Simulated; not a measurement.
# Li2CuO2, a composed functional: a self-consistent calculation at fixed positions

Program: an electronic-structure code (development build), plane waves with its own PAW datasets. The cell is strained, with displaced atoms. It was generated, and needn't be a real material.

## Input

Lengths are in Å, energies in eV and positions fractional. Keys for the starting density, mixing and convergence are left out.

```yaml
crystal:
  lattice:
    - [0.036572, 2.866107, 0.011863]
    - [3.61313, 0.046727, -0.007358]
    - [1.834291, 1.436971, -4.649872]
  atoms:
    - { symbol: Li, position: [0.301117, 0.774411, 0.448524], spin: 0.0 }
    - { symbol: Li, position: [0.712056, 0.19938, 0.572096], spin: 0.0 }
    - { symbol: Cu, position: [0.972136, 0.488167, 0.998196], spin: 1.0 }
    - { symbol: O, position: [0.351381, 0.339904, 0.287773], spin: 0.0 }
    - { symbol: O, position: [0.618585, 0.628579, 0.727198], spin: 0.0 }
kpoints:
  mp_grid: { grid: [4, 3, 2], shift: [0, 0, 0] }
magnetization:
  spin_polarized: true
scf:
  occupations: { method: methfessel_paxton, width: 0.0142 }
hamiltonian:
  pseudopotentials: { kind: paw }
  xc: { preset: r2scan0, exx: 0.359 }
basis:
  ecutwfc: 500
```

## Result

The hybrid ran on the mesh above. Its free energy and density were then corrected to a 7×5×4 mesh, by adding the change that an r2SCAN run showed between the two meshes.

- Free energy: -8177.3921 eV per cell, -1635.4784 eV per atom (its zero depends on the PAW datasets)
- Valence electrons: 37
- k-points at the start of the run: 14
- Spin: collinear
- Total spin moment of the cell: about 1.0 μB

Electrons near each atom are the smooth valence density's integral over a sphere (radii in Å: Li 1.40, Cu 1.40, O 0.95). The spheres may overlap, only waves up to 11 Å⁻¹ are summed, and the values aren't ionic charges. The spin moments are the program's own, from other spheres that don't overlap.

| Atom | Electrons | Spin moment, μB |
|---|---|---|
| Li 1 | 4.08 | 0.00 |
| Li 2 | 3.94 | 0.00 |
| Cu 3 | 19.12 | 0.79 |
| O 4 | 5.79 | 0.12 |
| O 5 | 5.82 | 0.12 |

Long-wave Fourier components of the smooth valence density, as its integral over the cell times exp(-iG·r), in electrons:

| h k l | d, Å | Re | Im |
|---|---|---|---|
| 0 0 1 | 4.652 | 10.2 | 0.55 |
| 0 1 1 | 3.372 | -21.0 | -1.62 |
| 0 1 0 | 3.362 | -20.2 | -1.65 |
| 1 0 0 | 2.745 | 6.86 | 1.91 |
| 1 0 1 | 2.732 | 7.98 | 2.35 |
| 0 1 2 | 2.358 | -7.86 | -1.13 |
| 0 1 -1 | 2.348 | -7.99 | -0.10 |
| 0 0 2 | 2.326 | 8.21 | 0.63 |
| 1 1 1 | 2.273 | -8.18 | -2.09 |
| 1 -1 0 | 2.217 | -8.46 | -0.87 |
| 1 0 -1 | 2.113 | 19.3 | 2.80 |
| 1 0 2 | 2.096 | 19.0 | 2.09 |
| 1 1 0 | 2.046 | -9.69 | -2.99 |
| 1 1 2 | 2.039 | -9.52 | -3.50 |

This state isn't known to be the ground state.
